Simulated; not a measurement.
# Cr2Pr2O8, r2SCAN: a self-consistent calculation at fixed positions

Program: an electronic-structure code (development build), plane waves with its own PAW datasets. The cell is a known structure type with other elements put in, at an estimated volume. It was generated, and needn't be a real material.

## Input

Lengths are in Å, energies in eV and positions fractional. Keys for the starting density, mixing and convergence are left out.

```yaml
crystal:
  lattice:
    - [0.0, 5.185339, 0.0]
    - [5.185339, 0.0, 0.0]
    - [2.592669, 2.592669, -5.840025]
  atoms:
    - { symbol: Cr, position: [0.375, 0.125, 0.75] }
    - { symbol: Cr, position: [0.625, 0.875, 0.25] }
    - { symbol: Pr, position: [0.875, 0.625, 0.75] }
    - { symbol: Pr, position: [0.125, 0.375, 0.25] }
    - { symbol: O, position: [0.2091, 0.3437, 0.5966] }
    - { symbol: O, position: [0.8437, 0.1943, 0.0966] }
    - { symbol: O, position: [0.6943, 0.0597, 0.5966] }
    - { symbol: O, position: [0.5597, 0.7091, 0.0966] }
    - { symbol: O, position: [0.7909, 0.6563, 0.4034] }
    - { symbol: O, position: [0.1563, 0.8057, 0.9034] }
    - { symbol: O, position: [0.3057, 0.9403, 0.4034] }
    - { symbol: O, position: [0.4403, 0.2909, 0.9034] }
kpoints:
  mp_grid: { grid: [4, 4, 3], shift: [0.0, 0.0, 0.0] }
magnetization:
  spin_polarized: false
scf:
  occupations: { method: fermi_dirac }
  lower_state_search: standard
hamiltonian:
  pseudopotentials: { kind: paw }
  xc: r2scan
basis:
  ecutwfc: 500
```

## Result

- Free energy: -25220.5575 eV per cell, -2101.7131 eV per atom (its zero depends on the PAW datasets)
- Energy extrapolated to zero smearing: -25220.1164 eV per cell
- Valence electrons: 102
- k-points at the start of the run: 26
- Spin: not polarised

Electrons near each atom are the smooth valence density's integral over a sphere (radii in Å: Cr 1.40, Pr 1.40, O 0.95). The spheres may overlap, only waves up to 11 Å⁻¹ are summed, and the values aren't ionic charges.

| Atom | Electrons |
|---|---|
| Cr 1 | 15.86 |
| Cr 2 | 15.86 |
| Pr 3 | 10.27 |
| Pr 4 | 10.27 |
| O 5 | 5.74 |
| O 6 | 5.74 |
| O 7 | 5.74 |
| O 8 | 5.74 |
| O 9 | 5.74 |
| O 10 | 5.74 |
| O 11 | 5.74 |
| O 12 | 5.74 |

Long-wave Fourier components of the smooth valence density, as its integral over the cell times exp(-iG·r), in electrons:

| h k l | d, Å | Re | Im |
|---|---|---|---|
| 0 1 0 | 4.739 | 8.82 | 0.00 |
| 1 0 0 | 4.739 | -8.82 | 0.00 |
| 0 1 1 | 4.739 | 8.82 | 0.00 |
| 1 0 1 | 4.739 | 8.82 | 0.00 |
| 0 1 2 | 3.113 | -13.6 | 0.00 |
| 0 1 -1 | 3.113 | -13.6 | 0.00 |
| 1 0 2 | 3.113 | 13.6 | 0.00 |
| 1 0 -1 | 3.113 | -13.6 | 0.00 |
| 1 1 0 | 3.105 | -30.9 | 0.00 |
| 1 -1 1 | 3.105 | 30.9 | 0.00 |
| 1 -1 -1 | 3.105 | -30.9 | 0.00 |
| 1 1 2 | 3.105 | 30.9 | 0.00 |
| 0 0 2 | 2.920 | -16.4 | 0.00 |
| 0 2 1 | 2.593 | 5.97 | 0.00 |

This state isn't known to be the ground state.
